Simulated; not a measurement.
# O6Ba2MoFe, HSE06: a self-consistent calculation at fixed positions

Program: an electronic-structure code (development build), plane waves with its own PAW datasets. The cell is a known structure type with other elements put in, at an estimated volume. It was generated, and needn't be a real material.

## Input

Lengths are in Å, energies in eV and positions fractional. Keys for the starting density, mixing and convergence are left out.

```yaml
crystal:
  lattice:
    - [0.0, 4.04624, 4.04624]
    - [4.04624, 0.0, 4.04624]
    - [4.04624, 4.04624, 0.0]
  atoms:
    - { symbol: O, position: [0.7386, 0.2614, 0.2614] }
    - { symbol: O, position: [0.2614, 0.7386, 0.2614] }
    - { symbol: O, position: [0.2614, 0.7386, 0.7386] }
    - { symbol: O, position: [0.7386, 0.2614, 0.7386] }
    - { symbol: O, position: [0.2614, 0.2614, 0.7386] }
    - { symbol: O, position: [0.7386, 0.7386, 0.2614] }
    - { symbol: Ba, position: [0.25, 0.25, 0.25] }
    - { symbol: Ba, position: [0.75, 0.75, 0.75] }
    - { symbol: Mo, position: [0.5, 0.5, 0.5] }
    - { symbol: Fe, position: [0.0, 0.0, 0.0] }
kpoints:
  mp_grid: { grid: [2, 2, 2], shift: [0, 0, 0] }
magnetization:
  spin_polarized: false
scf:
  occupations: { method: fermi_dirac, width: 0.0439 }
hamiltonian:
  pseudopotentials: { kind: paw }
  xc: hse06
basis:
  ecutwfc: 420
```

## Result

The hybrid ran on the mesh above. Its free energy and density were then corrected to a 4×4×4 mesh, by adding the change that a PBE run showed between the two meshes.

- Free energy: -24756.1714 eV per cell, -2475.6171 eV per atom (its zero depends on the PAW datasets)
- Valence electrons: 86
- k-points at the start of the run: 3
- Spin: not polarised

Electrons near each atom are the smooth valence density's integral over a sphere (radii in Å: O 0.95, Ba 1.40, Mo 1.40, Fe 1.40). The spheres may overlap, only waves up to 11 Å⁻¹ are summed, and the values aren't ionic charges.

| Atom | Electrons |
|---|---|
| O 1 | 5.74 |
| O 2 | 5.74 |
| O 3 | 5.74 |
| O 4 | 5.74 |
| O 5 | 5.74 |
| O 6 | 5.74 |
| Ba 7 | 7.40 |
| Ba 8 | 7.40 |
| Mo 9 | 13.61 |
| Fe 10 | 15.56 |

Long-wave Fourier components of the smooth valence density, as its integral over the cell times exp(-iG·r), in electrons:

| h k l | d, Å | Re | Im |
|---|---|---|---|
| 0 0 1 | 4.672 | 0.91 | 0.00 |
| 0 1 0 | 4.672 | 0.91 | 0.00 |
| 1 0 0 | 4.672 | 0.91 | 0.00 |
| 1 1 1 | 4.672 | 0.91 | 0.00 |
| 0 1 1 | 4.046 | 22.3 | 0.00 |
| 1 0 1 | 4.046 | 22.3 | 0.00 |
| 1 1 0 | 4.046 | 22.3 | 0.00 |
| 0 1 -1 | 2.861 | 15.7 | 0.00 |
| 1 0 -1 | 2.861 | 15.7 | 0.00 |
| 1 1 2 | 2.861 | 15.7 | 0.00 |
| 1 -1 0 | 2.861 | 15.7 | 0.00 |
| 1 2 1 | 2.861 | 15.7 | 0.00 |
| 2 1 1 | 2.861 | 15.7 | 0.00 |
| 0 1 2 | 2.440 | 4.71 | 0.00 |

This state isn't known to be the ground state.
